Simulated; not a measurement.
# Tb, PBE: a self-consistent calculation at fixed positions

Program: an electronic-structure code (development build), plane waves with its own PAW datasets. The cell is a known structure type with other elements put in, then strained and with its atoms displaced. It was generated, and needn't be a real material.

## Input

Lengths are in Å, energies in eV and positions fractional. Keys for the starting density, mixing and convergence are left out.

```yaml
crystal:
  lattice:
    - [-2.335987, 2.255265, 2.254119]
    - [2.343975, -2.327862, 2.334704]
    - [2.319948, 2.311823, -2.326716]
  atoms:
    - { symbol: Tb, position: [0.039738, 0.966883, 0.990577] }
kpoints:
  mp_grid: { grid: [6, 6, 6], shift: [0.5, 0.5, 0.0] }
magnetization:
  spin_polarized: false
scf:
  occupations: { method: fermi_dirac }
  lower_state_search: "off"
hamiltonian:
  pseudopotentials: { kind: paw }
  xc: pbe
basis:
  ecutwfc: 420
```

## Result

- Free energy: -9938.5142 eV per cell, -9938.5142 eV per atom (its zero depends on the PAW datasets)
- Energy extrapolated to zero smearing: -9938.0648 eV per cell
- Valence electrons: 19
- k-points at the start of the run: 108
- Spin: not polarised

Electrons near each atom are the smooth valence density's integral over a sphere (radii in Å: Tb 1.40). The spheres may overlap, only waves up to 11 Å⁻¹ are summed, and the values aren't ionic charges.

| Atom | Electrons |
|---|---|
| Tb 1 | 16.74 |

Long-wave Fourier components of the smooth valence density, as its integral over the cell times exp(-iG·r), in electrons:

| h k l | d, Å | Re | Im |
|---|---|---|---|
| 0 1 -1 | 3.288 | 12.3 | 1.84 |
| 0 1 0 | 3.276 | 12.1 | 2.56 |
| 1 -1 0 | 3.274 | 11.1 | -5.46 |
| 1 0 -1 | 3.265 | 11.8 | -3.75 |
| 0 0 1 | 3.251 | 12.3 | 0.73 |
| 1 0 0 | 3.186 | 11.8 | -3.00 |
| 1 -1 -1 | 2.332 | 8.24 | -4.68 |
| 1 1 -1 | 2.293 | 9.26 | -0.94 |
| 1 -1 1 | 2.283 | 8.54 | -3.59 |
| 1 -2 0 | 1.909 | 5.79 | -4.55 |
| 0 2 -1 | 1.901 | 6.86 | 2.56 |
| 1 -2 1 | 1.897 | 5.99 | -4.16 |
| 1 0 -2 | 1.896 | 6.80 | -2.62 |
| 1 1 -2 | 1.892 | 7.17 | -1.16 |

This state isn't known to be the ground state.
